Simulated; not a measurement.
# O12Zn2V4, PBE +U: a self-consistent calculation at fixed positions

Program: an electronic-structure code (development build), plane waves with its own PAW datasets. The cell matches entry 1534159 of the Crystallography Open Database, at 1.023 times its volume per atom.

## Input

Lengths are in Å, energies in eV and positions fractional. Keys for the starting density, mixing and convergence are left out.

```yaml
crystal:
  lattice:
    - [9.31322479, 3.55317362, 0.0]
    - [4.6566124, -1.77658681, 0.0]
    - [2.43332938, 0.0, -6.16158196]
  atoms:
    - { symbol: O, position: [0.4975, 0.945, 0.716] }
    - { symbol: O, position: [0.9975, 0.945, 0.716] }
    - { symbol: O, position: [0.0275, 0.005, 0.284] }
    - { symbol: O, position: [0.5275, 0.005, 0.284] }
    - { symbol: O, position: [0.3515, 0.681, 0.432] }
    - { symbol: O, position: [0.8515, 0.681, 0.432] }
    - { symbol: O, position: [0.1595, 0.297, 0.568] }
    - { symbol: O, position: [0.6595, 0.297, 0.568] }
    - { symbol: O, position: [0.3515, 0.601, 0.891] }
    - { symbol: O, position: [0.8515, 0.601, 0.891] }
    - { symbol: O, position: [0.1995, 0.297, 0.109] }
    - { symbol: O, position: [0.6995, 0.297, 0.109] }
    - { symbol: Zn, position: [0.0, 0.0, 0.0] }
    - { symbol: Zn, position: [0.5, 0.0, 0.0] }
    - { symbol: V, position: [0.413, 0.792, 0.653] }
    - { symbol: V, position: [0.913, 0.792, 0.653] }
    - { symbol: V, position: [0.104, 0.174, 0.347] }
    - { symbol: V, position: [0.604, 0.174, 0.347] }
kpoints:
  mp_grid: { grid: [3, 6, 3], shift: [0.5, 0.0, 0.5] }
magnetization:
  spin_polarized: false
scf:
  occupations: { method: fermi_dirac }
hamiltonian:
  pseudopotentials: { kind: paw }
  xc: pbe
  hubbard:
    projectors: all-electron-ortho-atomic
    sites: [{ species: V, l: d, u_eff: 4.6 }]
basis:
  ecutwfc: 420
```

## Result

- Free energy: -25085.1033 eV per cell, -1393.6168 eV per atom (its zero depends on the PAW datasets)
- Energy extrapolated to zero smearing: -25085.1032 eV per cell
- Valence electrons: 148
- k-points at the start of the run: 28
- Spin: not polarised

Electrons near each atom are the smooth valence density's integral over a sphere (radii in Å: O 0.95, Zn 1.40, V 1.40). The spheres may overlap, only waves up to 11 Å⁻¹ are summed, and the values aren't ionic charges.

| Atom | Electrons |
|---|---|
| O 1 | 5.71 |
| O 2 | 5.71 |
| O 3 | 5.71 |
| O 4 | 5.71 |
| O 5 | 5.78 |
| O 6 | 5.78 |
| O 7 | 5.78 |
| O 8 | 5.78 |
| O 9 | 5.68 |
| O 10 | 5.68 |
| O 11 | 5.68 |
| O 12 | 5.68 |
| Zn 13 | 11.40 |
| Zn 14 | 11.40 |
| V 15 | 14.01 |
| V 16 | 14.01 |
| V 17 | 14.01 |
| V 18 | 14.01 |

Eigenvalues of the Hubbard occupation matrices (for one spin):

- V 15 3d: 0.24 0.29 0.30 0.36 0.38
- V 16 3d: 0.24 0.29 0.30 0.36 0.38
- V 17 3d: 0.24 0.29 0.30 0.36 0.38
- V 18 3d: 0.24 0.29 0.30 0.36 0.38

Long-wave Fourier components of the smooth valence density, as the integral over the cell of the density times exp(-iG·r), in electrons:

| h k l | d, Å | Re | Im |
|---|---|---|---|
| 0 0 1 | 6.162 | -12.1 | 0.00 |
| 2 1 1 | 4.380 | 18.1 | 0.00 |
| 2 1 0 | 4.331 | -12.9 | 0.00 |
| 0 1 0 | 3.287 | 30.9 | 0.31 |
| 2 0 0 | 3.287 | 30.9 | -0.31 |
| 2 1 2 | 3.107 | 49.6 | 0.00 |
| 0 1 1 | 3.084 | -25.6 | -9.21 |
| 2 0 1 | 3.084 | -25.6 | 9.21 |
| 0 0 2 | 3.081 | 4.41 | 0.00 |
| 2 1 -1 | 3.055 | 53.5 | 0.00 |
| 0 1 -1 | 2.746 | 32.7 | 2.13 |
| 2 0 -1 | 2.746 | 32.7 | -2.13 |
| 0 1 2 | 2.423 | -4.28 | -5.07 |
| 2 0 2 | 2.423 | -4.28 | 5.07 |

This state isn't known to be the ground state.
